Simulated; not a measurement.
# Na2As4In2K4, a composed functional: a self-consistent calculation at fixed positions

Program: an electronic-structure code (development build), plane waves with its own PAW datasets. The cell is a slab in vacuum. It was generated, and needn't be a real material.

## Input

Lengths are in Å, energies in eV and positions fractional. Keys for the starting density, mixing and convergence are left out.

```yaml
crystal:
  lattice:
    - [6.509626, 0.0, 0.0]
    - [-0.189596, -6.489978, 0.0]
    - [0.0, 0.0, 23.91085999]
  atoms:
    - { symbol: Na, position: [0.327894, 0.884035, 0.57678563] }
    - { symbol: Na, position: [0.330682, 0.372514, 0.57667894] }
    - { symbol: As, position: [0.03819, 0.116994, 0.64418809] }
    - { symbol: As, position: [0.625073, 0.118403, 0.51000712] }
    - { symbol: As, position: [0.062745, 0.633896, 0.50666104] }
    - { symbol: As, position: [0.619271, 0.617902, 0.644513] }
    - { symbol: In, position: [0.826318, 0.383312, 0.57583191] }
    - { symbol: In, position: [0.849242, 0.879516, 0.57964596] }
    - { symbol: K, position: [0.614937, 0.649657, 0.45721021] }
    - { symbol: K, position: [0.625116, 0.132396, 0.35914991] }
    - { symbol: K, position: [0.096159, 0.624314, 0.35548701] }
    - { symbol: K, position: [0.092806, 0.131076, 0.45843629] }
kpoints:
  mp_grid: { grid: [3, 3, 1], shift: [0.0, 0.0, 0.0] }
magnetization:
  spin_polarized: false
scf:
  occupations: { method: fermi_dirac, width: 0.1336 }
  lower_state_search: "off"
hamiltonian:
  pseudopotentials: { kind: paw }
  xc: { exchange: { pbe: 0.11, rpw86: 0.89 }, correlation: pbe }
efield:
  axis: 3
  dipole_correction: true
basis:
  ecutwfc: 420
```

## Result

- Free energy: -40026.2253 eV per cell, -3335.5188 eV per atom (its zero depends on the PAW datasets)
- Energy extrapolated to zero smearing: -40025.9818 eV per cell
- Valence electrons: 140
- k-points at the start of the run: 5
- Spin: not polarised

Electrons near each atom are the smooth valence density's integral over a sphere (radii in Å: Na 1.40, As 1.40, In 1.40, K 1.40). The spheres may overlap, only waves up to 11 Å⁻¹ are summed, and the values aren't ionic charges.

| Atom | Electrons |
|---|---|
| Na 1 | 8.36 |
| Na 2 | 8.34 |
| As 3 | 13.93 |
| As 4 | 14.07 |
| As 5 | 14.04 |
| As 6 | 13.86 |
| In 7 | 11.54 |
| In 8 | 11.60 |
| K 9 | 7.86 |
| K 10 | 7.81 |
| K 11 | 7.81 |
| K 12 | 7.85 |

Long-wave Fourier components of the smooth valence density, as the integral over the cell of the density times exp(-iG·r), in electrons:

| h k l | d, Å | Re | Im |
|---|---|---|---|
| 0 0 1 | 23.911 | -115 | 27.0 |
| 0 0 2 | 11.955 | 56.9 | -41.2 |
| 0 0 3 | 7.970 | -3.85 | 37.6 |
| 1 0 0 | 6.507 | 11.8 | 17.2 |
| 0 1 0 | 6.490 | 1.65 | 1.06 |
| 1 0 1 | 6.279 | -15.9 | -10.3 |
| 1 0 -1 | 6.279 | -3.07 | -17.2 |
| 0 1 1 | 6.263 | -1.56 | -0.23 |
| 0 1 -1 | 6.263 | -1.80 | -1.65 |
| 0 0 4 | 5.978 | -17.0 | -22.0 |
| 1 0 2 | 5.715 | 13.0 | 0.74 |
| 1 0 -2 | 5.715 | -4.33 | 10.9 |
| 0 1 2 | 5.704 | 1.30 | -0.15 |
| 0 1 -2 | 5.704 | 1.90 | 1.63 |

This state isn't known to be the ground state.
